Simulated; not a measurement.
# Li2O4H6Ca, r2SCAN: a self-consistent calculation at fixed positions

Program: an electronic-structure code (development build), plane waves with its own PAW datasets. The cell is a crystal's, with a point defect. It was generated, and needn't be a real material.

## Input

Lengths are in Å, energies in eV and positions fractional. Keys for the starting density, mixing and convergence are left out.

```yaml
crystal:
  lattice:
    - [3.946078, 4.380641, -0.001132]
    - [3.941026, -4.376131, -0.030907]
    - [1.181207, -0.010088, -3.192561]
  atoms:
    - { symbol: Li, position: [0.343877, 0.64703, 0.498581] }
    - { symbol: Li, position: [0.647484, 0.343235, 0.509116] }
    - { symbol: O, position: [0.2948, 0.288968, 0.601811] }
    - { symbol: O, position: [0.713274, 0.713784, 0.398206] }
    - { symbol: O, position: [0.20224, 0.794169, 0.001182] }
    - { symbol: O, position: [0.789912, 0.210299, 0.997942] }
    - { symbol: H, position: [0.268948, 0.272209, 0.327294] }
    - { symbol: H, position: [0.733995, 0.739272, 0.686443] }
    - { symbol: H, position: [0.232526, 0.973764, 0.854198] }
    - { symbol: H, position: [0.021859, 0.752107, 0.128825] }
    - { symbol: H, position: [0.76211, 0.024932, 0.141384] }
    - { symbol: H, position: [0.974969, 0.237275, 0.862677] }
    - { symbol: Ca, position: [0.03942, 0.037918, 0.423297] }
kpoints:
  mp_grid: { grid: [3, 3, 6], shift: [0.0, 0.0, 0.5] }
magnetization:
  spin_polarized: false
scf:
  occupations: { method: fermi_dirac }
  lower_state_search: "off"
hamiltonian:
  pseudopotentials: { kind: paw }
  xc: r2scan
basis:
  ecutwfc: 500
```

## Result

- Free energy: -4601.6401 eV per cell, -353.9723 eV per atom (its zero depends on the PAW datasets)
- Energy extrapolated to zero smearing: -4601.6105 eV per cell
- Valence electrons: 46
- k-points at the start of the run: 27
- Spin: not polarised

Electrons near each atom are the smooth valence density's integral over a sphere (radii in Å: Li 1.40, O 0.95, H 0.66, Ca 1.40). The spheres may overlap, only waves up to 11 Å⁻¹ are summed, and the values aren't ionic charges.

| Atom | Electrons |
|---|---|
| Li 1 | 3.04 |
| Li 2 | 3.12 |
| O 3 | 5.83 |
| O 4 | 5.74 |
| O 5 | 5.97 |
| O 6 | 5.92 |
| H 7 | 1.04 |
| H 8 | 0.88 |
| H 9 | 0.95 |
| H 10 | 0.92 |
| H 11 | 0.87 |
| H 12 | 0.89 |
| Ca 13 | 9.02 |

Long-wave Fourier components of the smooth valence density, as its integral over the cell times exp(-iG·r), in electrons:

| h k l | d, Å | Re | Im |
|---|---|---|---|
| 1 0 0 | 5.655 | 6.78 | -1.89 |
| 0 1 0 | 5.636 | 6.81 | -2.02 |
| 1 -1 0 | 4.378 | 8.84 | -0.54 |
| 1 1 0 | 3.693 | 10.3 | -2.40 |
| 0 0 1 | 3.188 | -6.33 | -2.57 |
| 0 1 1 | 3.168 | 6.71 | -1.36 |
| 1 0 1 | 3.156 | 6.67 | -1.38 |
| 1 1 1 | 2.986 | 5.92 | -0.07 |
| 2 0 0 | 2.828 | -12.3 | -2.66 |
| 0 2 0 | 2.818 | -12.6 | -2.20 |
| 2 -1 0 | 2.718 | -1.08 | -1.62 |
| 1 -2 0 | 2.711 | -0.47 | 0.89 |
| 1 -1 -1 | 2.585 | -17.3 | 2.18 |
| 1 -1 1 | 2.569 | -16.9 | -2.41 |

This state isn't known to be the ground state.
